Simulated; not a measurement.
# HoCu2Si2, r2SCAN +U: a self-consistent calculation at fixed positions

Program: an electronic-structure code (development build), plane waves with its own PAW datasets. The cell is a known structure type with other elements put in, at an estimated volume. It was generated, and needn't be a real material.

## Input

Lengths are in Å, energies in eV and positions fractional. Keys for the starting density, mixing and convergence are left out.

```yaml
crystal:
  lattice:
    - [0.0, 3.979935, 0.0]
    - [3.979935, 0.0, 0.0]
    - [1.989967, 1.989967, -5.018383]
  atoms:
    - { symbol: Ho, position: [0.0, 0.0, 0.0] }
    - { symbol: Cu, position: [0.75, 0.25, 0.5] }
    - { symbol: Cu, position: [0.25, 0.75, 0.5] }
    - { symbol: Si, position: [0.378, 0.378, 0.244] }
    - { symbol: Si, position: [0.622, 0.622, 0.756] }
kpoints:
  mp_grid: { grid: [5, 5, 4], shift: [0.0, 0.0, 0.5] }
magnetization:
  spin_polarized: false
scf:
  occupations: { method: gaussian, width: 0.0397 }
hamiltonian:
  pseudopotentials: { kind: paw }
  xc: r2scan
  hubbard: { projectors: atomic, sites: [{ species: Cu, l: d, u_eff: 1.19 }] }
basis:
  ecutwfc: 500
```

## Result

- Free energy: -25870.9697 eV per cell, -5174.1939 eV per atom (its zero depends on the PAW datasets)
- Energy extrapolated to zero smearing: -25870.9529 eV per cell
- Valence electrons: 67
- k-points at the start of the run: 30
- Spin: not polarised

Electrons near each atom are the smooth valence density's integral over a sphere (radii in Å: Ho 1.40, Cu 1.40, Si 1.40). The spheres may overlap, only waves up to 11 Å⁻¹ are summed, and the values aren't ionic charges.

| Atom | Electrons |
|---|---|
| Ho 1 | 18.92 |
| Cu 2 | 18.85 |
| Cu 3 | 18.85 |
| Si 4 | 3.61 |
| Si 5 | 3.61 |

Eigenvalues of the Hubbard occupation matrices (for one spin):

- Cu 2 3d: 0.98 0.98 0.98 0.99 0.99
- Cu 3 3d: 0.98 0.98 0.98 0.99 0.99

Long-wave Fourier components of the smooth valence density, as its integral over the cell times exp(-iG·r), in electrons:

| h k l | d, Å | Re | Im |
|---|---|---|---|
| 0 0 1 | 5.018 | -16.6 | 0.00 |
| 0 1 0 | 3.700 | 12.8 | 0.00 |
| 0 1 1 | 3.700 | 12.8 | 0.00 |
| 1 0 0 | 3.700 | 12.8 | 0.00 |
| 1 0 1 | 3.700 | 12.8 | 0.00 |
| 1 1 1 | 2.814 | -13.7 | 0.00 |
| 1 -1 0 | 2.814 | -13.7 | 0.00 |
| 0 1 2 | 2.561 | 12.8 | 0.00 |
| 0 1 -1 | 2.561 | 12.8 | 0.00 |
| 1 0 2 | 2.561 | 12.8 | 0.00 |
| 1 0 -1 | 2.561 | 12.8 | 0.00 |
| 0 0 2 | 2.509 | 37.2 | 0.00 |
| 1 1 0 | 2.455 | 37.8 | 0.00 |
| 1 1 2 | 2.455 | 37.8 | 0.00 |

This state isn't known to be the ground state.
